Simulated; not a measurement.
# Pd2Cl4, r2SCAN with spin-orbit coupling: a self-consistent calculation at fixed positions

Program: an electronic-structure code (development build), plane waves with its own PAW datasets. The cell is a crystal's, with a point defect. It was generated, and needn't be a real material. It carries a charge of +1 e.

## Input

Lengths are in Å, energies in eV and positions fractional. Keys for the starting density, mixing and convergence are left out.

```yaml
crystal:
  lattice:
    - [3.882858, -0.041906, -0.033453]
    - [-0.036736, 3.410528, -0.037325]
    - [-0.096583, -0.122925, 10.98631]
  atoms:
    - { symbol: Pd, position: [0.95932, 0.475923, 0.99249], spin: 1, spin_axis: [-0.00879, -0.01119, 0.9999] }
    - { symbol: Cl, position: [0.526639, 0.024027, 0.530468] }
    - { symbol: Cl, position: [0.20843, 0.080161, 0.136709] }
    - { symbol: Pd, position: [0.290995, 0.428846, 0.617167], spin: 1, spin_axis: [-0.00879, -0.01119, 0.9999] }
    - { symbol: Cl, position: [0.674967, 0.453816, 0.385643] }
    - { symbol: Cl, position: [0.810761, 0.031556, 0.869793] }
kpoints:
  mp_grid: { grid: [5, 5, 2], shift: [0.0, 0.0, 0.0] }
magnetization:
  noncollinear: true
  spin_orbit: true
scf:
  occupations: { method: fermi_dirac }
hamiltonian:
  pseudopotentials: { kind: paw_fr }
  xc: r2scan
total_charge: 1
basis:
  ecutwfc: 500
```

## Result

- Free energy: -18292.7491 eV per cell, -3048.7915 eV per atom (its zero depends on the PAW datasets)
- Energy extrapolated to zero smearing: -18292.6738 eV per cell
- Valence electrons: 63
- k-points at the start of the run: 50
- Spin: spinor wavefunctions
- Total spin moment of the cell: about (0.0, 0.0, 0.6) μB

Electrons near each atom are the smooth valence density's integral over a sphere (radii in Å: Pd 1.40, Cl 1.28). The spheres may overlap, only waves up to 11 Å⁻¹ are summed, and the values aren't ionic charges. The spin moments are the program's own, under a smooth weight round each atom that overlaps its neighbours', so an atom can show some of a neighbour's spin and they needn't add up to the total.

| Atom | Electrons | Spin moment (x, y, z), μB |
|---|---|---|
| Pd 1 | 17.28 | 0.00, 0.00, 0.03 |
| Cl 2 | 6.70 | 0.00, 0.00, 0.11 |
| Cl 3 | 6.07 | 0.00, 0.00, 0.02 |
| Pd 4 | 17.48 | 0.00, 0.00, 0.11 |
| Cl 5 | 6.01 | 0.00, 0.00, 0.22 |
| Cl 6 | 6.35 | 0.00, 0.00, 0.01 |

Long-wave Fourier components of the smooth valence density, as the integral over the cell of the density times exp(-iG·r), in electrons:

| h k l | d, Å | Re | Im |
|---|---|---|---|
| 0 0 1 | 10.983 | 1.89 | 9.05 |
| 0 0 2 | 5.492 | 21.7 | -10.4 |
| 1 0 0 | 3.882 | 5.97 | -5.18 |
| 1 0 -1 | 3.680 | 18.0 | 10.2 |
| 0 0 3 | 3.661 | 12.6 | 11.7 |
| 1 0 1 | 3.640 | 27.1 | 8.24 |
| 0 1 0 | 3.409 | -16.3 | -12.0 |
| 0 1 -1 | 3.277 | -2.23 | 6.39 |
| 0 1 1 | 3.236 | 2.28 | -2.90 |
| 1 0 -2 | 3.197 | 29.3 | -1.38 |
| 1 0 2 | 3.144 | -14.0 | 7.49 |
| 0 1 -2 | 2.926 | -5.30 | -7.58 |
| 0 1 2 | 2.868 | -15.1 | 2.69 |
| 0 0 4 | 2.746 | -6.68 | -0.97 |

This state isn't known to be the ground state.
